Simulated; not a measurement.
# Ge2Ag2K, LDA: a self-consistent calculation at fixed positions

Program: an electronic-structure code (development build), plane waves with its own PAW datasets. The cell is a known structure type with other elements put in, at an estimated volume. It was generated, and needn't be a real material.

## Input

Lengths are in Å, energies in eV and positions fractional. Keys for the starting density, mixing and convergence are left out.

```yaml
crystal:
  lattice:
    - [0.0, 4.597833, 0.0]
    - [4.597833, 0.0, 0.0]
    - [2.298917, 2.298917, -5.365812]
  atoms:
    - { symbol: Ge, position: [0.38, 0.38, 0.24] }
    - { symbol: Ge, position: [0.62, 0.62, 0.76] }
    - { symbol: Ag, position: [0.75, 0.25, 0.5] }
    - { symbol: Ag, position: [0.25, 0.75, 0.5] }
    - { symbol: K, position: [0.0, 0.0, 0.0] }
kpoints:
  mp_grid: { grid: [4, 4, 4], shift: [0.0, 0.0, 0.0] }
magnetization:
  spin_polarized: false
scf:
  occupations: { method: fermi_dirac }
  lower_state_search: "off"
hamiltonian:
  pseudopotentials: { kind: paw }
  xc: lda
basis:
  ecutwfc: 420
```

## Result

- Free energy: -24844.0270 eV per cell, -4968.8054 eV per atom (its zero depends on the PAW datasets)
- Energy extrapolated to zero smearing: -24843.9812 eV per cell
- Valence electrons: 75
- k-points at the start of the run: 13
- Spin: not polarised

Electrons near each atom are the smooth valence density's integral over a sphere (radii in Å: Ge 1.40, Ag 1.40, K 1.40). The spheres may overlap, only waves up to 11 Å⁻¹ are summed, and the values aren't ionic charges.

| Atom | Electrons |
|---|---|
| Ge 1 | 12.85 |
| Ge 2 | 12.85 |
| Ag 3 | 18.10 |
| Ag 4 | 18.10 |
| K 5 | 7.86 |

Long-wave Fourier components of the smooth valence density, as its integral over the cell times exp(-iG·r), in electrons:

| h k l | d, Å | Re | Im |
|---|---|---|---|
| 0 0 1 | 5.366 | -24.3 | 0.00 |
| 0 1 1 | 4.226 | -10.1 | 0.00 |
| 1 0 1 | 4.226 | -10.1 | 0.00 |
| 0 1 0 | 4.226 | -10.1 | 0.00 |
| 1 0 0 | 4.226 | -10.1 | 0.00 |
| 1 -1 0 | 3.251 | -1.08 | 0.00 |
| 1 1 1 | 3.251 | -1.08 | 0.00 |
| 0 1 2 | 2.823 | 16.6 | 0.00 |
| 1 0 2 | 2.823 | 16.6 | 0.00 |
| 0 1 -1 | 2.823 | 16.6 | 0.00 |
| 1 0 -1 | 2.823 | 16.6 | 0.00 |
| 1 1 2 | 2.781 | 29.6 | 0.00 |
| 1 -1 1 | 2.781 | 29.6 | 0.00 |
| 1 -1 -1 | 2.781 | 29.6 | 0.00 |

This state isn't known to be the ground state.
